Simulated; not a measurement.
# N4C4Na4S4, PBE: a self-consistent calculation at fixed positions

Program: an electronic-structure code (development build), plane waves with its own PAW datasets. The cell is strained, with displaced atoms. It was generated, and needn't be a real material.

## Input

Lengths are in Å, energies in eV and positions fractional. Keys for the starting density, mixing and convergence are left out.

```yaml
crystal:
  lattice:
    - [4.051618, -0.020371, -0.042103]
    - [-0.028278, 5.635702, -0.093242]
    - [-0.138527, -0.221012, 13.179866]
  atoms:
    - { symbol: "N", position: [0.254223, 0.707689, 0.063119] }
    - { symbol: "N", position: [0.249599, 0.792137, 0.56259] }
    - { symbol: "N", position: [0.749113, 0.302692, 0.936665] }
    - { symbol: "N", position: [0.744056, 0.207246, 0.43277] }
    - { symbol: C, position: [0.24783, 0.88003, 0.115528] }
    - { symbol: C, position: [0.235721, 0.625972, 0.612987] }
    - { symbol: C, position: [0.74107, 0.119974, 0.887339] }
    - { symbol: C, position: [0.751889, 0.385331, 0.388016] }
    - { symbol: Na, position: [0.248852, 0.933077, 0.393349] }
    - { symbol: Na, position: [0.255943, 0.563803, 0.888619] }
    - { symbol: Na, position: [0.756484, 0.055885, 0.605146] }
    - { symbol: Na, position: [0.746849, 0.441783, 0.105581] }
    - { symbol: S, position: [0.246527, 0.123265, 0.183558] }
    - { symbol: S, position: [0.249257, 0.381202, 0.688708] }
    - { symbol: S, position: [0.758996, 0.88082, 0.815037] }
    - { symbol: S, position: [0.74724, 0.620883, 0.315975] }
kpoints:
  mp_grid: { grid: [5, 3, 2], shift: [0.0, 0.0, 0.0] }
magnetization:
  spin_polarized: false
scf:
  occupations: { method: fermi_dirac }
  lower_state_search: "off"
hamiltonian:
  pseudopotentials: { kind: paw }
  xc: pbe
basis:
  ecutwfc: 420
```

## Result

- Free energy: -12099.0827 eV per cell, -756.1927 eV per atom (its zero depends on the PAW datasets)
- Energy extrapolated to zero smearing: -12099.0827 eV per cell
- Valence electrons: 96
- k-points at the start of the run: 16
- Spin: not polarised

Electrons near each atom are the smooth valence density's integral over a sphere (radii in Å: N 1.02, C 1.06, Na 1.40, S 1.32). The spheres may overlap, only waves up to 11 Å⁻¹ are summed, and the values aren't ionic charges.

| Atom | Electrons |
|---|---|
| N 1 | 5.33 |
| N 2 | 5.34 |
| N 3 | 5.27 |
| N 4 | 5.31 |
| C 5 | 4.89 |
| C 6 | 4.73 |
| C 7 | 4.76 |
| C 8 | 4.78 |
| Na 9 | 8.28 |
| Na 10 | 8.28 |
| Na 11 | 8.26 |
| Na 12 | 8.29 |
| S 13 | 5.72 |
| S 14 | 5.51 |
| S 15 | 5.70 |
| S 16 | 5.64 |

Long-wave Fourier components of the smooth valence density, as its integral over the cell times exp(-iG·r), in electrons:

| h k l | d, Å | Re | Im |
|---|---|---|---|
| 0 0 1 | 13.172 | -0.02 | 0.10 |
| 0 0 2 | 6.586 | 8.32 | 0.49 |
| 0 1 0 | 5.633 | -0.36 | 0.96 |
| 0 1 -1 | 5.243 | -14.9 | -0.33 |
| 0 1 1 | 5.118 | -15.2 | -0.67 |
| 0 0 3 | 4.391 | -0.64 | -0.83 |
| 0 1 -2 | 4.353 | -0.04 | 0.72 |
| 0 1 2 | 4.212 | 0.57 | -0.34 |
| 1 0 0 | 4.051 | 0.07 | 0.00 |
| 1 0 -1 | 3.895 | -0.97 | -0.33 |
| 1 0 1 | 3.849 | -0.53 | 0.40 |
| 0 1 -3 | 3.521 | -3.12 | -0.87 |
| 1 0 -2 | 3.483 | 2.70 | 1.41 |
| 1 0 2 | 3.418 | -2.94 | -0.08 |

This state isn't known to be the ground state.
